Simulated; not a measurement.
# Cl2O5Sr3Co2, a composed functional: a self-consistent calculation at fixed positions

Program: an electronic-structure code (development build), plane waves with its own PAW datasets. The cell matches entry 4002301 of the Crystallography Open Database, at 1.032 times its volume per atom.

## Input

Lengths are in Å, energies in eV and positions fractional. Keys for the starting density, mixing and convergence are left out.

```yaml
crystal:
  lattice:
    - [-1.9780045, 1.9780045, 12.1331287]
    - [1.9780045, -1.9780045, 12.1331287]
    - [1.9780045, 1.9780045, -12.1331287]
  atoms:
    - { symbol: Cl, position: [0.29469, 0.29469, 0.0] }
    - { symbol: Cl, position: [0.70531, 0.70531, 0.0] }
    - { symbol: O, position: [0.5, 0.5, 0.0] }
    - { symbol: Sr, position: [0.0, 0.0, 0.0] }
    - { symbol: Sr, position: [0.15723, 0.15723, 0.0] }
    - { symbol: Sr, position: [0.84277, 0.84277, 0.0] }
    - { symbol: Co, position: [0.4219, 0.4219, 0.0] }
    - { symbol: Co, position: [0.5781, 0.5781, 0.0] }
    - { symbol: O, position: [0.0899, 0.5899, 0.5] }
    - { symbol: O, position: [0.5899, 0.0899, 0.5] }
    - { symbol: O, position: [0.9101, 0.4101, 0.5] }
    - { symbol: O, position: [0.4101, 0.9101, 0.5] }
kpoints:
  mp_grid: { grid: [5, 5, 6], shift: [0.5, 0.5, 0.0] }
magnetization:
  spin_polarized: false
scf:
  occupations: { method: fermi_dirac, width: 0.016 }
  lower_state_search: "off"
hamiltonian:
  pseudopotentials: { kind: paw }
  xc: { exchange: slater, correlation: pbe }
basis:
  ecutwfc: 420
```

## Result

- Free energy: -25070.5418 eV per cell, -2089.2118 eV per atom (its zero depends on the PAW datasets)
- Energy extrapolated to zero smearing: -25070.5311 eV per cell
- Valence electrons: 108
- k-points at the start of the run: 48
- Spin: not polarised

Electrons near each atom are the smooth valence density's integral over a sphere (radii in Å: Cl 1.28, O 0.95, Sr 1.40, Co 1.39). The spheres may overlap, only waves up to 11 Å⁻¹ are summed, and the values aren't ionic charges.

| Atom | Electrons |
|---|---|
| Cl 1 | 6.16 |
| Cl 2 | 6.16 |
| O 3 | 5.54 |
| Sr 4 | 7.96 |
| Sr 5 | 8.06 |
| Sr 6 | 8.06 |
| Co 7 | 17.05 |
| Co 8 | 17.05 |
| O 9 | 5.53 |
| O 10 | 5.53 |
| O 11 | 5.53 |
| O 12 | 5.53 |

Long-wave Fourier components of the smooth valence density, as its integral over the cell times exp(-iG·r), in electrons:

| h k l | d, Å | Re | Im |
|---|---|---|---|
| 1 1 -1 | 12.133 | 25.1 | 0.00 |
| 2 2 -2 | 6.067 | -18.5 | 0.00 |
| 3 3 -3 | 4.044 | -23.5 | 0.00 |
| 1 0 -1 | 3.905 | -19.4 | 0.00 |
| 0 1 0 | 3.905 | -19.4 | 0.00 |
| 0 1 -1 | 3.905 | -19.4 | 0.00 |
| 1 0 0 | 3.905 | -19.4 | 0.00 |
| 2 1 -2 | 3.554 | -6.52 | 0.00 |
| 1 2 -2 | 3.554 | -6.52 | 0.00 |
| 1 2 -1 | 3.554 | -6.52 | 0.00 |
| 2 1 -1 | 3.554 | -6.52 | 0.00 |
| 2 3 -3 | 3.066 | 14.6 | 0.00 |
| 2 3 -2 | 3.066 | 14.6 | 0.00 |
| 3 2 -3 | 3.066 | 14.6 | 0.00 |

This state isn't known to be the ground state.
